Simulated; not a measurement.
# FeN, PBE +U: a self-consistent calculation at fixed positions

Program: an electronic-structure code (development build), plane waves with its own PAW datasets. The cell is a known structure type with other elements put in, at an estimated volume. It was generated, and needn't be a real material.

## Input

Lengths are in Å, energies in eV and positions fractional. Keys for the starting density, mixing and convergence are left out.

```yaml
crystal:
  lattice:
    - [0.0, 2.21481519, 2.21481519]
    - [2.21481519, 0.0, 2.21481519]
    - [2.21481519, 2.21481519, 0.0]
  atoms:
    - { symbol: Fe, position: [0.0, 0.0, 0.0], spin: 5.0 }
    - { symbol: "N", position: [0.25, 0.25, 0.25] }
kpoints:
  mp_grid: { grid: [7, 7, 7], shift: [0.0, 0.0, 0.0] }
magnetization:
  spin_polarized: true
scf:
  occupations: { method: fermi_dirac, width: 0.0612 }
hamiltonian:
  pseudopotentials: { kind: paw }
  xc: pbe
  hubbard:
    projectors: all-electron-ortho-atomic
    sites: [{ species: Fe, l: d, u_eff: 3.26 }]
basis:
  ecutwfc: 420
```

## Result

- Free energy: -4861.7469 eV per cell, -2430.8734 eV per atom (its zero depends on the PAW datasets)
- Energy extrapolated to zero smearing: -4861.7405 eV per cell
- Valence electrons: 21
- k-points at the start of the run: 20
- Spin: collinear
- Total spin moment of the cell: about 3.9 μB

Electrons near each atom are the smooth valence density's integral over a sphere (radii in Å: Fe 1.40, N 1.02). The spheres may overlap, only waves up to 11 Å⁻¹ are summed, and the values aren't ionic charges. The spin moments are the program's own, from other spheres that don't overlap.

| Atom | Electrons | Spin moment, μB |
|---|---|---|
| Fe 1 | 16.29 | 3.23 |
| N 2 | 5.03 | 0.16 |

Eigenvalues of the Hubbard occupation matrices (spin up; spin down):

- Fe 1 3d: 0.95 0.95 0.95 0.99 0.99; 0.10 0.10 0.38 0.38 0.38

Long-wave Fourier components of the smooth valence density, as its integral over the cell times exp(-iG·r), in electrons:

| h k l | d, Å | Re | Im |
|---|---|---|---|
| 0 0 1 | 2.557 | 10.2 | -2.96 |
| 0 1 0 | 2.557 | 10.2 | -2.96 |
| 1 0 0 | 2.557 | 10.2 | -2.96 |
| 1 1 1 | 2.557 | 10.2 | 2.96 |
| 0 1 1 | 2.215 | 6.69 | 0.00 |
| 1 0 1 | 2.215 | 6.69 | 0.00 |
| 1 1 0 | 2.215 | 6.69 | 0.00 |
| 0 1 -1 | 1.566 | 7.51 | 0.00 |
| 1 0 -1 | 1.566 | 7.51 | 0.00 |
| 1 1 2 | 1.566 | 7.51 | 0.00 |
| 1 2 1 | 1.566 | 7.51 | 0.00 |
| 1 -1 0 | 1.566 | 7.51 | 0.00 |
| 2 1 1 | 1.566 | 7.51 | 0.00 |
| 0 1 2 | 1.336 | 4.90 | 0.68 |

This state isn't known to be the ground state.
